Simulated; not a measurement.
# ReBr6K2, PBE: a self-consistent calculation at fixed positions

Program: an electronic-structure code (development build), plane waves with its own PAW datasets. The cell is a slab in vacuum. It was generated, and needn't be a real material.

## Input

Lengths are in Å, energies in eV and positions fractional. Keys for the starting density, mixing and convergence are left out.

```yaml
crystal:
  lattice:
    - [7.282894, 0.0, 0.0]
    - [-3.384728, 6.142794, 0.0]
    - [0.0, 0.0, 17.929205]
  atoms:
    - { symbol: Re, position: [0.83755, 0.167326, 0.172487] }
    - { symbol: Br, position: [0.156402, 0.3234, 0.086409] }
    - { symbol: Br, position: [0.9937, 0.492309, 0.253824] }
    - { symbol: Br, position: [0.522834, 0.022667, 0.252846] }
    - { symbol: Br, position: [0.678768, 0.84955, 0.09252] }
    - { symbol: Br, position: [0.997668, 0.010014, 0.254429] }
    - { symbol: Br, position: [0.674824, 0.326131, 0.088983] }
    - { symbol: K, position: [0.498542, 0.503135, 0.255378] }
    - { symbol: K, position: [0.169355, 0.834496, 0.083735] }
kpoints:
  mp_grid: { grid: [3, 3, 1], shift: [0.0, 0.5, 0.0] }
magnetization:
  spin_polarized: false
scf:
  occupations: { method: fermi_dirac }
  lower_state_search: "off"
hamiltonian:
  pseudopotentials: { kind: paw }
  xc: pbe
basis:
  ecutwfc: 420
```

## Result

- Free energy: -30650.4615 eV per cell, -3405.6068 eV per atom (its zero depends on the PAW datasets)
- Energy extrapolated to zero smearing: -30650.2952 eV per cell
- Valence electrons: 75
- k-points at the start of the run: 5
- Spin: not polarised

Electrons near each atom are the smooth valence density's integral over a sphere (radii in Å: Re 1.40, Br 1.40, K 1.40). The spheres may overlap, only waves up to 11 Å⁻¹ are summed, and the values aren't ionic charges.

| Atom | Electrons |
|---|---|
| Re 1 | 13.64 |
| Br 2 | 6.11 |
| Br 3 | 6.14 |
| Br 4 | 6.14 |
| Br 5 | 6.17 |
| Br 6 | 6.15 |
| Br 7 | 6.14 |
| K 8 | 7.78 |
| K 9 | 7.78 |

Long-wave Fourier components of the smooth valence density, as the integral over the cell of the density times exp(-iG·r), in electrons:

| h k l | d, Å | Re | Im |
|---|---|---|---|
| 0 0 1 | 17.929 | 31.1 | -57.6 |
| 0 0 2 | 8.965 | -22.7 | -34.4 |
| 1 0 0 | 6.379 | 6.81 | 11.1 |
| 1 -1 0 | 6.149 | -5.97 | 10.8 |
| 0 1 0 | 6.143 | 6.47 | -11.6 |
| 1 0 1 | 6.010 | 14.9 | -0.94 |
| 1 0 -1 | 6.010 | -5.69 | 8.87 |
| 0 0 3 | 5.976 | -12.6 | 1.41 |
| 1 -1 1 | 5.817 | 5.71 | 8.42 |
| 1 -1 -1 | 5.817 | -14.2 | -0.24 |
| 0 1 1 | 5.811 | -5.82 | -9.07 |
| 0 1 -1 | 5.811 | 14.9 | 0.36 |
| 1 0 2 | 5.197 | 6.94 | -14.2 |
| 1 0 -2 | 5.197 | -8.32 | -1.26 |

This state isn't known to be the ground state.
